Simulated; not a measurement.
# Zr2Cu2, PBE: a self-consistent calculation at fixed positions

Program: an electronic-structure code (development build), plane waves with its own PAW datasets. The cell is a known structure type with other elements put in, at an estimated volume. It was generated, and needn't be a real material.

## Input

Lengths are in Å, energies in eV and positions fractional. Keys for the starting density, mixing and convergence are left out.

```yaml
crystal:
  lattice:
    - [3.219176, 0.0, 0.0]
    - [0.0, 3.219176, 0.0]
    - [0.0, 0.0, 6.097583]
  atoms:
    - { symbol: Zr, position: [0.0, 0.5, 0.65] }
    - { symbol: Zr, position: [0.5, 0.0, 0.35] }
    - { symbol: Cu, position: [0.0, 0.5, 0.1] }
    - { symbol: Cu, position: [0.5, 0.0, 0.9] }
kpoints:
  mp_grid: { grid: [6, 6, 3], shift: [0.5, 0.5, 0.5] }
magnetization:
  spin_polarized: false
scf:
  occupations: { method: fermi_dirac }
  lower_state_search: "off"
hamiltonian:
  pseudopotentials: { kind: paw }
  xc: pbe
basis:
  ecutwfc: 420
```

## Result

- Free energy: -21618.2329 eV per cell, -5404.5582 eV per atom (its zero depends on the PAW datasets)
- Energy extrapolated to zero smearing: -21618.1911 eV per cell
- Valence electrons: 62
- k-points at the start of the run: 12
- Spin: not polarised

Electrons near each atom are the smooth valence density's integral over a sphere (radii in Å: Zr 1.40, Cu 1.40). The spheres may overlap, only waves up to 11 Å⁻¹ are summed, and the values aren't ionic charges.

| Atom | Electrons |
|---|---|
| Zr 1 | 10.29 |
| Zr 2 | 10.29 |
| Cu 3 | 18.82 |
| Cu 4 | 18.82 |

Long-wave Fourier components of the smooth valence density, as the integral over the cell of the density times exp(-iG·r), in electrons:

| h k l | d, Å | Re | Im |
|---|---|---|---|
| 0 0 1 | 6.098 | 16.9 | 0.00 |
| 0 0 2 | 3.049 | 5.37 | 0.00 |
| 0 1 1 | 2.847 | 0.00 | 7.74 |
| 0 1 -1 | 2.847 | 0.00 | -7.74 |
| 1 0 1 | 2.847 | 0.00 | -7.74 |
| 1 0 -1 | 2.847 | 0.00 | 7.74 |
| 1 1 0 | 2.276 | -32.8 | 0.00 |
| 1 -1 0 | 2.276 | -32.8 | 0.00 |
| 0 1 2 | 2.214 | 0.00 | 30.5 |
| 0 1 -2 | 2.214 | 0.00 | -30.5 |
| 1 0 2 | 2.214 | 0.00 | -30.5 |
| 1 0 -2 | 2.214 | 0.00 | 30.5 |
| 1 1 1 | 2.132 | -15.1 | 0.00 |
| 1 1 -1 | 2.132 | -15.1 | 0.00 |

This state isn't known to be the ground state.
